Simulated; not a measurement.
# Cl2Nd2O2, r2SCAN: a self-consistent calculation at fixed positions

Program: an electronic-structure code (development build), plane waves with its own PAW datasets. The cell is a known structure type with other elements put in, at an estimated volume. It was generated, and needn't be a real material.

## Input

Lengths are in Å, energies in eV and positions fractional. Keys for the starting density, mixing and convergence are left out.

```yaml
crystal:
  lattice:
    - [4.01008154, 0.0, 0.0]
    - [0.0, 4.01008154, 0.0]
    - [0.0, 0.0, 6.72546821]
  atoms:
    - { symbol: Cl, position: [0.25, 0.25, 0.6299] }
    - { symbol: Cl, position: [0.75, 0.75, 0.3701] }
    - { symbol: Nd, position: [0.25, 0.25, 0.17482], spin: 3.0 }
    - { symbol: Nd, position: [0.75, 0.75, 0.82518], spin: 3.0 }
    - { symbol: O, position: [0.25, 0.75, 0.0] }
    - { symbol: O, position: [0.75, 0.25, 0.0] }
kpoints:
  mp_grid: { grid: [5, 5, 3], shift: [0.0, 0.0, 0.0] }
magnetization:
  spin_polarized: true
scf:
  occupations: { method: fermi_dirac }
hamiltonian:
  pseudopotentials: { kind: paw }
  xc: r2scan
basis:
  ecutwfc: 500
```

## Result

- Free energy: -18009.9746 eV per cell, -3001.6624 eV per atom (its zero depends on the PAW datasets)
- Energy extrapolated to zero smearing: -18009.9745 eV per cell
- Valence electrons: 54
- k-points at the start of the run: 38 (the crystal's symmetry wasn't imposed)
- Spin: collinear
- Total spin moment of the cell: about 6.0 μB

Electrons near each atom are the smooth valence density's integral over a sphere (radii in Å: Cl 1.28, Nd 1.40, O 0.95). The spheres may overlap, only waves up to 11 Å⁻¹ are summed, and the values aren't ionic charges. The spin moments are the program's own, from other spheres that don't overlap.

| Atom | Electrons | Spin moment, μB |
|---|---|---|
| Cl 1 | 6.28 | -0.01 |
| Cl 2 | 6.28 | -0.01 |
| Nd 3 | 11.52 | 2.90 |
| Nd 4 | 11.52 | 2.90 |
| O 5 | 5.77 | -0.04 |
| O 6 | 5.77 | -0.04 |

Long-wave Fourier components of the smooth valence density, as its integral over the cell times exp(-iG·r), in electrons:

| h k l | d, Å | Re | Im |
|---|---|---|---|
| 0 0 1 | 6.726 | 13.7 | 0.00 |
| 0 1 1 | 3.444 | -7.44 | 0.00 |
| 0 1 -1 | 3.444 | 7.44 | 0.00 |
| 1 0 1 | 3.444 | -7.44 | 0.00 |
| 1 0 -1 | 3.444 | 7.44 | 0.00 |
| 0 0 2 | 3.363 | 0.62 | 0.00 |
| 1 1 0 | 2.836 | -9.86 | 0.00 |
| 1 -1 0 | 2.836 | 9.86 | 0.00 |
| 1 1 1 | 2.613 | 7.25 | 0.00 |
| 1 1 -1 | 2.613 | 7.25 | 0.01 |
| 1 -1 1 | 2.613 | -7.25 | -0.01 |
| 1 -1 -1 | 2.613 | -7.25 | 0.00 |
| 0 1 2 | 2.577 | -14.1 | 0.00 |
| 0 1 -2 | 2.577 | 14.1 | 0.00 |

This state isn't known to be the ground state. An open f shell has many self-consistent states, and a run often ends in a higher one.
